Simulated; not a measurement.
# RbLuO2, a composed functional: a self-consistent calculation at fixed positions

Program: an electronic-structure code (development build), plane waves with its own PAW datasets. The cell is strained, with displaced atoms. It was generated, and needn't be a real material.

## Input

Lengths are in Å, energies in eV and positions fractional. Keys for the starting density, mixing and convergence are left out.

```yaml
crystal:
  lattice:
    - [3.50322, -0.015047, -0.046819]
    - [-1.764641, 2.962862, 0.097334]
    - [-0.079212, -1.809962, 6.279189]
  atoms:
    - { symbol: Rb, position: [0.00105, 0.018537, 0.986562] }
    - { symbol: Lu, position: [0.534474, 0.997237, 0.516502] }
    - { symbol: O, position: [0.185464, 0.356265, 0.673011] }
    - { symbol: O, position: [0.813651, 0.604897, 0.337199] }
kpoints:
  mp_grid: { grid: [4, 4, 2], shift: [0, 0, 0] }
magnetization:
  spin_polarized: false
scf:
  occupations: { method: fermi_dirac }
hamiltonian:
  pseudopotentials: { kind: paw }
  xc:
    exchange: pbe
    correlation: pbe
    exx: { coeff: 0.486, omega: 0.113 }
basis:
  ecutwfc: 420
```

## Result

The hybrid ran on the mesh above. Its free energy and density were then corrected to a 6×6×3 mesh, by adding the change that a PBE run showed between the two meshes.

- Free energy: -19144.1403 eV per cell, -4786.0351 eV per atom (its zero depends on the PAW datasets)
- Valence electrons: 46
- k-points at the start of the run: 20
- Spin: not polarised

Electrons near each atom are the smooth valence density's integral over a sphere (radii in Å: Rb 1.40, Lu 1.40, O 0.95). The spheres may overlap, only waves up to 11 Å⁻¹ are summed, and the values aren't ionic charges.

| Atom | Electrons |
|---|---|
| Rb 1 | 7.54 |
| Lu 2 | 23.07 |
| O 3 | 5.82 |
| O 4 | 5.74 |

Long-wave Fourier components of the smooth valence density, as its integral over the cell times exp(-iG·r), in electrons:

| h k l | d, Å | Re | Im |
|---|---|---|---|
| 0 0 1 | 6.321 | -20.9 | 3.06 |
| 0 0 2 | 3.160 | 16.8 | -2.61 |
| 1 -1 0 | 3.008 | -9.11 | 4.04 |
| 1 0 0 | 2.966 | -8.89 | 3.64 |
| 0 1 -1 | 2.895 | -15.2 | -3.18 |
| 1 0 -1 | 2.860 | 11.6 | -2.55 |
| 0 1 0 | 2.860 | 14.3 | -0.94 |
| 1 -1 1 | 2.840 | 10.8 | -3.44 |
| 1 -1 -1 | 2.607 | 24.3 | -2.41 |
| 1 0 1 | 2.539 | 22.9 | -4.74 |
| 0 1 -2 | 2.452 | 25.2 | 3.97 |
| 0 1 1 | 2.389 | -4.62 | 1.85 |
| 1 0 -2 | 2.351 | -7.53 | -0.04 |
| 1 -1 2 | 2.309 | -6.11 | 6.07 |

This state isn't known to be the ground state.
